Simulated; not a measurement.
# In2CdTe4, PBE: a self-consistent calculation at fixed positions

Program: an electronic-structure code (development build), plane waves with its own PAW datasets. The cell is a known structure type with other elements put in, at an estimated volume. It was generated, and needn't be a real material.

## Input

Lengths are in Å, energies in eV and positions fractional. Keys for the starting density, mixing and convergence are left out.

```yaml
crystal:
  lattice:
    - [0.0, 6.092742, 0.0]
    - [6.092742, 0.0, 0.0]
    - [3.046371, 3.046371, -6.091757]
  atoms:
    - { symbol: In, position: [0.75, 0.25, 0.5] }
    - { symbol: Cd, position: [0.0, 0.0, 0.0] }
    - { symbol: Te, position: [0.365, 0.405, 0.73] }
    - { symbol: Te, position: [0.595, 0.095, 0.27] }
    - { symbol: Te, position: [0.905, 0.865, 0.73] }
    - { symbol: Te, position: [0.135, 0.635, 0.27] }
    - { symbol: In, position: [0.5, 0.5, 0.0] }
kpoints:
  mp_grid: { grid: [4, 4, 3], shift: [0.5, 0.5, 0.5] }
magnetization:
  spin_polarized: false
scf:
  occupations: { method: fermi_dirac }
  lower_state_search: "off"
hamiltonian:
  pseudopotentials: { kind: paw }
  xc: pbe
basis:
  ecutwfc: 420
```

## Result

- Free energy: -47371.9161 eV per cell, -6767.4166 eV per atom (its zero depends on the PAW datasets)
- Energy extrapolated to zero smearing: -47371.9161 eV per cell
- Valence electrons: 110
- k-points at the start of the run: 24
- Spin: not polarised

Electrons near each atom are the smooth valence density's integral over a sphere (radii in Å: In 1.40, Cd 1.40, Te 1.40). The spheres may overlap, only waves up to 11 Å⁻¹ are summed, and the values aren't ionic charges.

| Atom | Electrons |
|---|---|
| In 1 | 11.58 |
| Cd 2 | 18.88 |
| Te 3 | 14.22 |
| Te 4 | 14.22 |
| Te 5 | 14.22 |
| Te 6 | 14.22 |
| In 7 | 11.58 |

Long-wave Fourier components of the smooth valence density, as its integral over the cell times exp(-iG·r), in electrons:

| h k l | d, Å | Re | Im |
|---|---|---|---|
| 0 0 1 | 6.092 | 10.9 | 0.00 |
| 0 1 0 | 5.449 | 6.76 | -5.60 |
| 0 1 1 | 5.449 | 6.76 | 5.60 |
| 1 0 0 | 5.449 | 6.76 | 5.60 |
| 1 0 1 | 5.449 | 6.76 | -5.60 |
| 1 1 1 | 4.308 | 15.3 | 0.00 |
| 1 -1 0 | 4.308 | 15.3 | 0.00 |
| 1 1 0 | 3.518 | 32.0 | 41.7 |
| 1 1 2 | 3.518 | 32.0 | -41.7 |
| 1 -1 1 | 3.518 | 32.0 | 41.7 |
| 1 -1 -1 | 3.518 | 32.0 | -41.7 |
| 0 1 2 | 3.379 | 6.21 | -11.1 |
| 0 1 -1 | 3.379 | 6.21 | 11.1 |
| 1 0 2 | 3.379 | 6.21 | 11.1 |

This state isn't known to be the ground state.
